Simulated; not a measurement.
# Li5Co5O10, PBE: a self-consistent calculation at fixed positions

Program: an electronic-structure code (development build), plane waves with its own PAW datasets. The cell is a slab in vacuum. It was generated, and needn't be a real material.

## Input

Lengths are in Å, energies in eV and positions fractional. Keys for the starting density, mixing and convergence are left out.

```yaml
crystal:
  lattice:
    - [2.87765, 0.0, 0.0]
    - [0.031276, -5.831904, 0.0]
    - [0.0, 0.0, 18.934276]
  atoms:
    - { symbol: Li, position: [0.245606, 0.609329, 0.053017] }
    - { symbol: Li, position: [0.868566, 0.849627, 0.159821] }
    - { symbol: Li, position: [0.161061, 0.126601, 0.27417] }
    - { symbol: Li, position: [0.718504, 0.399019, 0.38151] }
    - { symbol: Li, position: [0.161519, 0.54387, 0.484708] }
    - { symbol: Co, position: [0.217267, 0.120334, 0.062252] }
    - { symbol: Co, position: [0.728484, 0.350446, 0.1535] }
    - { symbol: Co, position: [0.281794, 0.652222, 0.262271] }
    - { symbol: Co, position: [0.733914, 0.860343, 0.397246] }
    - { symbol: Co, position: [0.200513, 0.117832, 0.489961] }
    - { symbol: O, position: [0.738, 0.361317, 0.048087] }
    - { symbol: O, position: [0.261737, 0.59769, 0.174766] }
    - { symbol: O, position: [0.861863, 0.82424, 0.264559] }
    - { symbol: O, position: [0.199308, 0.099032, 0.391318] }
    - { symbol: O, position: [0.803264, 0.307035, 0.493723] }
    - { symbol: O, position: [0.756382, 0.910641, 0.050206] }
    - { symbol: O, position: [0.201745, 0.130212, 0.159758] }
    - { symbol: O, position: [0.660847, 0.373632, 0.265051] }
    - { symbol: O, position: [0.327852, 0.661174, 0.37934] }
    - { symbol: O, position: [0.747096, 0.85505, 0.488535] }
kpoints:
  mp_grid: { grid: [6, 3, 1], shift: [0.5, 0.0, 0.0] }
magnetization:
  spin_polarized: false
scf:
  occupations: { method: fermi_dirac }
  lower_state_search: "off"
hamiltonian:
  pseudopotentials: { kind: paw }
  xc: pbe
basis:
  ecutwfc: 420
```

## Result

- Free energy: -32325.2489 eV per cell, -1616.2624 eV per atom (its zero depends on the PAW datasets)
- Energy extrapolated to zero smearing: -32325.0371 eV per cell
- Valence electrons: 160
- k-points at the start of the run: 9
- Spin: not polarised

Electrons near each atom are the smooth valence density's integral over a sphere (radii in Å: Li 1.40, Co 1.39, O 0.95). The spheres may overlap, only waves up to 11 Å⁻¹ are summed, and the values aren't ionic charges.

| Atom | Electrons |
|---|---|
| Li 1 | 2.98 |
| Li 2 | 3.87 |
| Li 3 | 3.34 |
| Li 4 | 3.26 |
| Li 5 | 3.60 |
| Co 6 | 17.51 |
| Co 7 | 17.28 |
| Co 8 | 18.81 |
| Co 9 | 18.20 |
| Co 10 | 18.05 |
| O 11 | 5.63 |
| O 12 | 5.77 |
| O 13 | 5.89 |
| O 14 | 5.66 |
| O 15 | 5.86 |
| O 16 | 5.63 |
| O 17 | 5.70 |
| O 18 | 5.61 |
| O 19 | 5.77 |
| O 20 | 5.68 |

Long-wave Fourier components of the smooth valence density, as its integral over the cell times exp(-iG·r), in electrons:

| h k l | d, Å | Re | Im |
|---|---|---|---|
| 0 0 1 | 18.934 | -12.2 | -91.2 |
| 0 0 2 | 9.467 | 17.0 | -8.43 |
| 0 0 3 | 6.311 | -22.3 | -32.7 |
| 0 1 0 | 5.832 | 13.4 | -8.48 |
| 0 1 1 | 5.574 | -6.74 | -10.2 |
| 0 1 -1 | 5.574 | -17.9 | -21.2 |
| 0 1 2 | 4.965 | 3.04 | -13.9 |
| 0 1 -2 | 4.965 | 61.3 | -31.6 |
| 0 0 4 | 4.734 | 14.3 | 1.66 |
| 0 1 3 | 4.283 | -12.3 | -4.02 |
| 0 1 -3 | 4.283 | 16.8 | 49.6 |
| 0 0 5 | 3.787 | -9.38 | -25.4 |
| 0 1 4 | 3.675 | -4.26 | -4.78 |
| 0 1 -4 | 3.675 | 2.38 | 4.97 |

This state isn't known to be the ground state.
